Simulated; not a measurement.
# FeN, PBE0: a self-consistent calculation at fixed positions

Program: an electronic-structure code (development build), plane waves with its own PAW datasets. The cell is a known structure type with other elements put in, at an estimated volume. It was generated, and needn't be a real material.

## Input

Lengths are in Å, energies in eV and positions fractional. Keys for the starting density, mixing and convergence are left out.

```yaml
crystal:
  lattice:
    - [0.0, 2.029504, 2.029504]
    - [2.029504, 0.0, 2.029504]
    - [2.029504, 2.029504, 0.0]
  atoms:
    - { symbol: Fe, position: [0.0, 0.0, 0.0], spin: 4.0 }
    - { symbol: "N", position: [0.5, 0.5, 0.5] }
kpoints:
  mp_grid: { grid: [8, 8, 8], shift: [0, 0, 0] }
magnetization:
  spin_polarized: true
scf:
  occupations: { method: fermi_dirac, width: 0.0235 }
hamiltonian:
  pseudopotentials: { kind: paw }
  xc: pbe0
basis:
  ecutwfc: 420
```

## Result

- Free energy: -4862.5617 eV per cell, -2431.2809 eV per atom (its zero depends on the PAW datasets)
- Energy extrapolated to zero smearing: -4862.5616 eV per cell
- Valence electrons: 21
- k-points at the start of the run: 29
- Spin: collinear
- Total spin moment of the cell: about 4.6 μB

Electrons near each atom are the smooth valence density's integral over a sphere (radii in Å: Fe 1.40, N 1.02). The spheres may overlap, only waves up to 11 Å⁻¹ are summed, and the values aren't ionic charges. The spin moments are the program's own, from other spheres that don't overlap.

| Atom | Electrons | Spin moment, μB |
|---|---|---|
| Fe 1 | 16.26 | 3.79 |
| N 2 | 5.15 | 0.50 |

Long-wave Fourier components of the smooth valence density, as its integral over the cell times exp(-iG·r), in electrons:

| h k l | d, Å | Re | Im |
|---|---|---|---|
| 0 0 1 | 2.344 | 6.85 | 0.00 |
| 0 1 0 | 2.344 | 6.85 | 0.00 |
| 1 0 0 | 2.344 | 6.85 | 0.00 |
| 1 1 1 | 2.344 | 6.85 | 0.00 |
| 0 1 1 | 2.030 | 10.6 | 0.00 |
| 1 0 1 | 2.030 | 10.6 | 0.00 |
| 1 1 0 | 2.030 | 10.6 | 0.00 |
| 0 1 -1 | 1.435 | 6.46 | 0.00 |
| 1 0 -1 | 1.435 | 6.46 | 0.00 |
| 1 1 2 | 1.435 | 6.46 | 0.00 |
| 1 2 1 | 1.435 | 6.46 | 0.00 |
| 1 -1 0 | 1.435 | 6.46 | 0.00 |
| 2 1 1 | 1.435 | 6.46 | 0.00 |
| 0 1 2 | 1.224 | 3.70 | 0.00 |

This state isn't known to be the ground state. A hybrid can settle in a wrong state on a partly filled d or f shell, so these values are doubtful.
